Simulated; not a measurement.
# Ho2S4Rb2, PBE: a self-consistent calculation at fixed positions

Program: an electronic-structure code (development build), plane waves with its own PAW datasets. The cell is strained, with displaced atoms. It was generated, and needn't be a real material.

## Input

Lengths are in Å, energies in eV and positions fractional. Keys for the starting density, mixing and convergence are left out.

```yaml
crystal:
  lattice:
    - [5.884716, 3.417747, 0.014821]
    - [-2.002134, 3.488003, -0.076397]
    - [2.0476, 1.022524, 7.224488]
  atoms:
    - { symbol: Ho, position: [0.996865, 0.45906, 0.469706], spin: 4.0 }
    - { symbol: Ho, position: [0.523395, 0.987793, 0.481821], spin: -4.0 }
    - { symbol: S, position: [0.259255, 0.497933, 0.672793] }
    - { symbol: S, position: [0.77214, 0.011967, 0.700875] }
    - { symbol: S, position: [0.213126, 0.009866, 0.311889] }
    - { symbol: S, position: [0.734989, 0.515245, 0.293779] }
    - { symbol: Rb, position: [0.980208, 0.954528, 0.980145] }
    - { symbol: Rb, position: [0.493593, 0.501466, 0.987836] }
kpoints:
  mp_grid: { grid: [3, 5, 3], shift: [0.0, 0.5, 0.5] }
magnetization:
  spin_polarized: true
scf:
  occupations: { method: gaussian, width: 0.2629 }
hamiltonian:
  pseudopotentials: { kind: paw }
  xc: pbe
basis:
  ecutwfc: 420
```

## Result

- Free energy: -32794.3946 eV per cell, -4099.2993 eV per atom (its zero depends on the PAW datasets)
- Energy extrapolated to zero smearing: -32794.3824 eV per cell
- Valence electrons: 84
- k-points at the start of the run: 23
- Spin: collinear
- Total spin moment of the cell: about 0.1 μB

Electrons near each atom are the smooth valence density's integral over a sphere (radii in Å: Ho 1.40, S 1.32, Rb 1.40). The spheres may overlap, only waves up to 11 Å⁻¹ are summed, and the values aren't ionic charges. The spin moments are the program's own, from other spheres that don't overlap.

| Atom | Electrons | Spin moment, μB |
|---|---|---|
| Ho 1 | 19.03 | 3.79 |
| Ho 2 | 18.88 | -3.77 |
| S 3 | 5.39 | -0.01 |
| S 4 | 5.43 | 0.01 |
| S 5 | 5.52 | 0.01 |
| S 6 | 5.54 | -0.01 |
| Rb 7 | 7.54 | 0.00 |
| Rb 8 | 7.52 | 0.00 |

Long-wave Fourier components of the smooth valence density, as its integral over the cell times exp(-iG·r), in electrons:

| h k l | d, Å | Re | Im |
|---|---|---|---|
| 0 0 1 | 7.215 | -30.0 | -4.42 |
| 1 0 0 | 6.483 | 1.30 | 3.74 |
| 1 0 1 | 5.773 | -0.20 | -2.35 |
| 1 0 -1 | 4.226 | -0.61 | 0.05 |
| 0 1 0 | 4.019 | 0.23 | -1.41 |
| 1 0 2 | 3.660 | -2.31 | 4.45 |
| 0 0 2 | 3.608 | 28.2 | 10.4 |
| 0 1 -1 | 3.571 | -0.27 | 2.55 |
| 0 1 1 | 3.455 | -0.97 | 5.66 |
| 1 1 0 | 3.442 | -17.8 | -0.93 |
| 1 -1 0 | 3.391 | -16.6 | 6.29 |
| 2 0 1 | 3.364 | -17.7 | 2.01 |
| 1 -1 1 | 3.324 | 25.7 | -3.37 |
| 1 1 1 | 3.274 | 23.6 | 9.84 |

This state isn't known to be the ground state. An open f shell has many self-consistent states, and a run often ends in a higher one.
